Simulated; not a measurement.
# ReTi, a composed functional: a self-consistent calculation at fixed positions

Program: an electronic-structure code (development build), plane waves with its own PAW datasets. The cell is disordered. It was generated, and needn't be a real material.

## Input

Lengths are in Å, energies in eV and positions fractional. Keys for the starting density, mixing and convergence are left out.

```yaml
crystal:
  lattice:
    - [3.947576, -0.839338, 0.602548]
    - [1.249236, 2.539801, -0.487287]
    - [-0.202514, -0.24792, 2.965836]
  atoms:
    - { symbol: Re, position: [0.91541, 0.838423, 0.472276] }
    - { symbol: Ti, position: [0.341118, 0.305149, 0.796437] }
kpoints:
  mp_grid: { grid: [5, 7, 6], shift: [0.5, 0.5, 0.0] }
magnetization:
  spin_polarized: false
scf:
  occupations: { method: fermi_dirac, width: 0.0337 }
  lower_state_search: "off"
hamiltonian:
  pseudopotentials: { kind: paw }
  xc:
    exchange: { pbe: { weight: 1.0, kappa: 0.486, mu: 0.1036 } }
    correlation: pbe
basis:
  ecutwfc: 420
```

## Result

- Free energy: -13148.6105 eV per cell, -6574.3052 eV per atom (its zero depends on the PAW datasets)
- Energy extrapolated to zero smearing: -13148.6053 eV per cell
- Valence electrons: 27
- k-points at the start of the run: 106
- Spin: not polarised

Electrons near each atom are the smooth valence density's integral over a sphere (radii in Å: Re 1.40, Ti 1.40). The spheres may overlap, only waves up to 11 Å⁻¹ are summed, and the values aren't ionic charges.

| Atom | Electrons |
|---|---|
| Re 1 | 13.86 |
| Ti 2 | 11.52 |

Long-wave Fourier components of the smooth valence density, as its integral over the cell times exp(-iG·r), in electrons:

| h k l | d, Å | Re | Im |
|---|---|---|---|
| 1 0 0 | 3.931 | 4.28 | -2.14 |
| 0 0 1 | 2.831 | -5.61 | 5.38 |
| 0 1 0 | 2.675 | 1.53 | -0.11 |
| 1 1 0 | 2.526 | -3.63 | 11.6 |
| 1 0 1 | 2.503 | -0.95 | -8.92 |
| 0 1 -1 | 2.325 | -9.71 | -4.10 |
| 1 0 -1 | 2.135 | -9.75 | -0.33 |
| 1 1 -1 | 2.077 | 1.99 | -0.67 |
| 1 -1 0 | 1.991 | 8.49 | -3.11 |
| 2 0 0 | 1.965 | 0.13 | 7.82 |
| 1 -1 1 | 1.933 | -1.72 | 5.28 |
| 2 1 0 | 1.816 | 2.38 | 3.57 |
| 2 0 1 | 1.757 | -5.03 | -3.75 |
| 1 1 1 | 1.738 | -3.20 | -4.76 |

This state isn't known to be the ground state.
